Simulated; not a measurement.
# Pb2F2Br2, PBE: a self-consistent calculation at fixed positions

Program: an electronic-structure code (development build), plane waves with its own PAW datasets. The cell is strained, with displaced atoms. It was generated, and needn't be a real material.

## Input

Lengths are in Å, energies in eV and positions fractional. Keys for the starting density, mixing and convergence are left out.

```yaml
crystal:
  lattice:
    - [4.265402, -0.021928, 0.018284]
    - [-0.021928, 4.318103, -0.03869]
    - [0.033199, -0.070254, 7.829323]
  atoms:
    - { symbol: Pb, position: [0.987079, 0.498461, 0.201076] }
    - { symbol: Pb, position: [0.541833, 0.999079, 0.785524] }
    - { symbol: F, position: [0.000787, 0.962261, 0.009968] }
    - { symbol: F, position: [0.52306, 0.499677, 0.004954] }
    - { symbol: Br, position: [0.993497, 0.492029, 0.655922] }
    - { symbol: Br, position: [0.501075, 0.018687, 0.348992] }
kpoints:
  mp_grid: { grid: [4, 4, 3], shift: [0.0, 0.5, 0.0] }
magnetization:
  spin_polarized: false
scf:
  occupations: { method: fermi_dirac }
  lower_state_search: "off"
hamiltonian:
  pseudopotentials: { kind: paw }
  xc: pbe
basis:
  ecutwfc: 420
```

## Result

- Free energy: -31000.0925 eV per cell, -5166.6821 eV per atom (its zero depends on the PAW datasets)
- Energy extrapolated to zero smearing: -31000.0925 eV per cell
- Valence electrons: 56
- k-points at the start of the run: 24
- Spin: not polarised

Electrons near each atom are the smooth valence density's integral over a sphere (radii in Å: Pb 1.40, F 0.96, Br 1.40). The spheres may overlap, only waves up to 11 Å⁻¹ are summed, and the values aren't ionic charges.

| Atom | Electrons |
|---|---|
| Pb 1 | 11.70 |
| Pb 2 | 11.69 |
| F 3 | 6.64 |
| F 4 | 6.64 |
| Br 5 | 6.06 |
| Br 6 | 6.06 |

Long-wave Fourier components of the smooth valence density, as its integral over the cell times exp(-iG·r), in electrons:

| h k l | d, Å | Re | Im |
|---|---|---|---|
| 0 0 1 | 7.828 | 13.1 | -0.30 |
| 0 1 0 | 4.317 | -0.19 | 0.66 |
| 1 0 0 | 4.265 | 0.34 | 4.41 |
| 0 0 2 | 3.914 | -6.57 | -2.37 |
| 0 1 -1 | 3.809 | -0.73 | -8.77 |
| 1 0 1 | 3.759 | -0.72 | -9.11 |
| 0 1 1 | 3.752 | -1.27 | 12.3 |
| 1 0 -1 | 3.732 | 2.61 | 12.0 |
| 1 -1 0 | 3.050 | -9.81 | -0.99 |
| 1 1 0 | 3.019 | -9.59 | 1.79 |
| 0 1 -2 | 2.926 | -0.88 | -10.6 |
| 1 0 2 | 2.896 | -0.07 | -13.8 |
| 0 1 2 | 2.874 | -0.33 | 13.1 |
| 1 0 -2 | 2.872 | 0.57 | 10.8 |

This state isn't known to be the ground state.
